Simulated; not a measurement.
# Ca2IP, PBEsol: a self-consistent calculation at fixed positions

Program: an electronic-structure code (development build), plane waves with its own PAW datasets. The cell is strained, with displaced atoms. It was generated, and needn't be a real material.

## Input

Lengths are in Å, energies in eV and positions fractional. Keys for the starting density, mixing and convergence are left out.

```yaml
crystal:
  lattice:
    - [4.214107, 0.012864, 0.015732]
    - [-2.095912, 3.632815, -0.0152]
    - [-2.076342, 1.192116, 7.270223]
  atoms:
    - { symbol: Ca, position: [0.245076, 0.768017, 0.695488] }
    - { symbol: Ca, position: [0.74635, 0.247505, 0.295711] }
    - { symbol: I, position: [0.028013, 0.028573, 0.011598] }
    - { symbol: P, position: [0.475858, 0.472767, 0.538575] }
kpoints:
  mp_grid: { grid: [5, 5, 3], shift: [0.0, 0.0, 0.5] }
magnetization:
  spin_polarized: false
scf:
  occupations: { method: fermi_dirac }
  lower_state_search: "off"
hamiltonian:
  pseudopotentials: { kind: paw }
  xc: pbesol
basis:
  ecutwfc: 420
```

## Result

- Free energy: -11765.1313 eV per cell, -2941.2828 eV per atom (its zero depends on the PAW datasets)
- Energy extrapolated to zero smearing: -11765.1311 eV per cell
- Valence electrons: 42
- k-points at the start of the run: 38
- Spin: not polarised

Electrons near each atom are the smooth valence density's integral over a sphere (radii in Å: Ca 1.40, I 1.40, P 1.39). The spheres may overlap, only waves up to 11 Å⁻¹ are summed, and the values aren't ionic charges.

| Atom | Electrons |
|---|---|
| Ca 1 | 8.60 |
| Ca 2 | 8.42 |
| I 3 | 15.17 |
| P 4 | 4.55 |

Long-wave Fourier components of the smooth valence density, as the integral over the cell of the density times exp(-iG·r), in electrons:

| h k l | d, Å | Re | Im |
|---|---|---|---|
| 0 0 1 | 7.280 | 5.50 | -0.17 |
| 0 0 2 | 3.640 | 3.58 | -3.59 |
| 1 0 0 | 3.609 | 8.92 | -2.49 |
| 0 1 0 | 3.592 | 9.68 | -2.57 |
| 1 -1 -1 | 3.583 | 12.2 | 0.46 |
| 1 0 -1 | 3.463 | 1.67 | -0.19 |
| 1 -1 0 | 3.460 | 1.37 | -0.96 |
| 0 1 1 | 3.448 | 1.31 | -2.77 |
| 1 0 1 | 3.045 | 22.6 | -2.09 |
| 0 1 -1 | 3.034 | 22.4 | -1.11 |
| 1 -1 -2 | 3.015 | 21.2 | 2.56 |
| 1 -1 1 | 2.807 | 12.0 | 0.10 |
| 1 0 -2 | 2.798 | 14.5 | -1.33 |
| 0 1 2 | 2.791 | 13.2 | -2.58 |

This state isn't known to be the ground state.
